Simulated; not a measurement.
# FeTi2Se4, a composed functional: a self-consistent calculation at fixed positions

Program: an electronic-structure code (development build), plane waves with its own PAW datasets. The cell is a known structure type with other elements put in, then strained and with its atoms displaced. It was generated, and needn't be a real material.

## Input

Lengths are in Å, energies in eV and positions fractional. Keys for the starting density, mixing and convergence are left out.

```yaml
crystal:
  lattice:
    - [-0.041909, 3.729907, 0.019085]
    - [6.508776, -0.072587, 0.060906]
    - [-3.325059, 1.867947, -6.432107]
  atoms:
    - { symbol: Fe, position: [0.003675, 0.004109, 0.004681] }
    - { symbol: Ti, position: [0.270156, 0.728098, 0.469284] }
    - { symbol: Ti, position: [0.786144, 0.269236, 0.52233] }
    - { symbol: Se, position: [0.366244, 0.93576, 0.247201] }
    - { symbol: Se, position: [0.56978, 0.097253, 0.781363] }
    - { symbol: Se, position: [0.888008, 0.457081, 0.286633] }
    - { symbol: Se, position: [0.097542, 0.521145, 0.728205] }
kpoints:
  mp_grid: { grid: [5, 3, 3], shift: [0.0, 0.0, 0.0] }
magnetization:
  spin_polarized: false
scf:
  occupations: { method: fermi_dirac }
  lower_state_search: "off"
hamiltonian:
  pseudopotentials: { kind: paw }
  xc: { exchange: r2scan, correlation: pbe }
basis:
  ecutwfc: 500
```

## Result

- Free energy: -31408.6205 eV per cell, -4486.9458 eV per atom (its zero depends on the PAW datasets)
- Energy extrapolated to zero smearing: -31408.5090 eV per cell
- Valence electrons: 104
- k-points at the start of the run: 23
- Spin: not polarised

Electrons near each atom are the smooth valence density's integral over a sphere (radii in Å: Fe 1.40, Ti 1.40, Se 1.40). The spheres may overlap, only waves up to 11 Å⁻¹ are summed, and the values aren't ionic charges.

| Atom | Electrons |
|---|---|
| Fe 1 | 15.07 |
| Ti 2 | 10.71 |
| Ti 3 | 10.94 |
| Se 4 | 15.11 |
| Se 5 | 15.02 |
| Se 6 | 15.26 |
| Se 7 | 15.23 |

Long-wave Fourier components of the smooth valence density, as its integral over the cell times exp(-iG·r), in electrons:

| h k l | d, Å | Re | Im |
|---|---|---|---|
| 0 0 1 | 6.410 | -8.05 | -0.99 |
| 0 1 -1 | 5.843 | 13.2 | 1.43 |
| 0 1 0 | 5.762 | 8.60 | -4.90 |
| 0 1 -2 | 3.601 | 12.7 | 1.76 |
| 1 0 0 | 3.591 | 13.3 | -3.43 |
| 1 0 1 | 3.571 | 3.57 | -1.98 |
| 0 1 1 | 3.544 | 30.3 | -3.15 |
| 1 -1 1 | 3.267 | 15.5 | -3.50 |
| 0 2 -1 | 3.253 | -3.27 | -0.66 |
| 0 0 2 | 3.205 | -16.9 | 6.01 |
| 1 1 0 | 3.204 | 2.38 | -5.75 |
| 0 2 -2 | 2.922 | -32.7 | -2.52 |
| 1 -1 0 | 2.912 | -42.0 | -3.27 |
| 1 -1 2 | 2.910 | 38.8 | 1.23 |

This state isn't known to be the ground state.
